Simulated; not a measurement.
# Hg2AlAsO8, a composed functional: a self-consistent calculation at fixed positions

Program: an electronic-structure code (development build), plane waves with its own PAW datasets. The cell is a crystal's, with a point defect. It was generated, and needn't be a real material.

## Input

Lengths are in Å, energies in eV and positions fractional. Keys for the starting density, mixing and convergence are left out.

```yaml
crystal:
  lattice:
    - [0.096321, 5.950202, 0.112405]
    - [5.561761, -2.884102, -0.061417]
    - [2.003969, -0.056055, -4.624151]
  atoms:
    - { symbol: Hg, position: [0.53531, 0.504358, 0.976343] }
    - { symbol: Hg, position: [0.001297, 0.540467, 0.464757] }
    - { symbol: Al, position: [0.217159, 0.050781, 0.741539] }
    - { symbol: As, position: [0.793096, 0.001887, 0.250473] }
    - { symbol: O, position: [0.19044, 0.16907, 0.019014] }
    - { symbol: O, position: [0.005237, 0.824876, 0.469845] }
    - { symbol: O, position: [0.766319, 0.768225, 0.018949] }
    - { symbol: O, position: [0.011929, 0.197795, 0.450714] }
    - { symbol: O, position: [0.465153, 0.222797, 0.543326] }
    - { symbol: O, position: [0.251736, 0.750789, 0.937235] }
    - { symbol: O, position: [0.539869, 0.777124, 0.501159] }
    - { symbol: O, position: [0.774255, 0.233618, 0.041002] }
kpoints:
  mp_grid: { grid: [4, 4, 4], shift: [0.5, 0.0, 0.0] }
magnetization:
  spin_polarized: false
scf:
  occupations: { method: fermi_dirac }
  lower_state_search: "off"
hamiltonian:
  pseudopotentials: { kind: paw }
  xc: { exchange: r2scan, correlation: pbesol }
total_charge: -1
basis:
  ecutwfc: 500
```

## Result

- Free energy: -37630.8083 eV per cell, -3135.9007 eV per atom (its zero depends on the PAW datasets)
- Energy extrapolated to zero smearing: -37630.6520 eV per cell
- Valence electrons: 107
- k-points at the start of the run: 32
- Spin: not polarised

Electrons near each atom are the smooth valence density's integral over a sphere (radii in Å: Hg 1.40, Al 1.40, As 1.40, O 0.95). The spheres may overlap, only waves up to 11 Å⁻¹ are summed, and the values aren't ionic charges.

| Atom | Electrons |
|---|---|
| Hg 1 | 19.17 |
| Hg 2 | 18.90 |
| Al 3 | 4.63 |
| As 4 | 16.65 |
| O 5 | 5.70 |
| O 6 | 5.81 |
| O 7 | 5.92 |
| O 8 | 5.71 |
| O 9 | 5.77 |
| O 10 | 5.50 |
| O 11 | 5.79 |
| O 12 | 6.04 |

Long-wave Fourier components of the smooth valence density, as its integral over the cell times exp(-iG·r), in electrons:

| h k l | d, Å | Re | Im |
|---|---|---|---|
| 1 0 0 | 5.250 | 7.57 | 13.9 |
| 0 1 0 | 5.141 | -8.64 | 4.23 |
| 1 -1 0 | 5.049 | 9.26 | 4.26 |
| 0 0 1 | 4.620 | -0.09 | -13.6 |
| 0 1 1 | 4.425 | -4.35 | -13.8 |
| 1 -1 -1 | 3.878 | 10.6 | 1.30 |
| 1 0 1 | 3.804 | -10.7 | -8.32 |
| 1 0 -1 | 3.208 | -35.4 | 15.1 |
| 1 -1 1 | 3.076 | 32.1 | 0.87 |
| 1 1 1 | 3.040 | 34.5 | -6.81 |
| 1 1 0 | 3.029 | 4.08 | 5.99 |
| 1 -2 -1 | 2.995 | -32.2 | -0.50 |
| 2 -1 0 | 2.972 | -31.1 | 7.18 |
| 1 -2 0 | 2.913 | 5.81 | 15.6 |

This state isn't known to be the ground state.
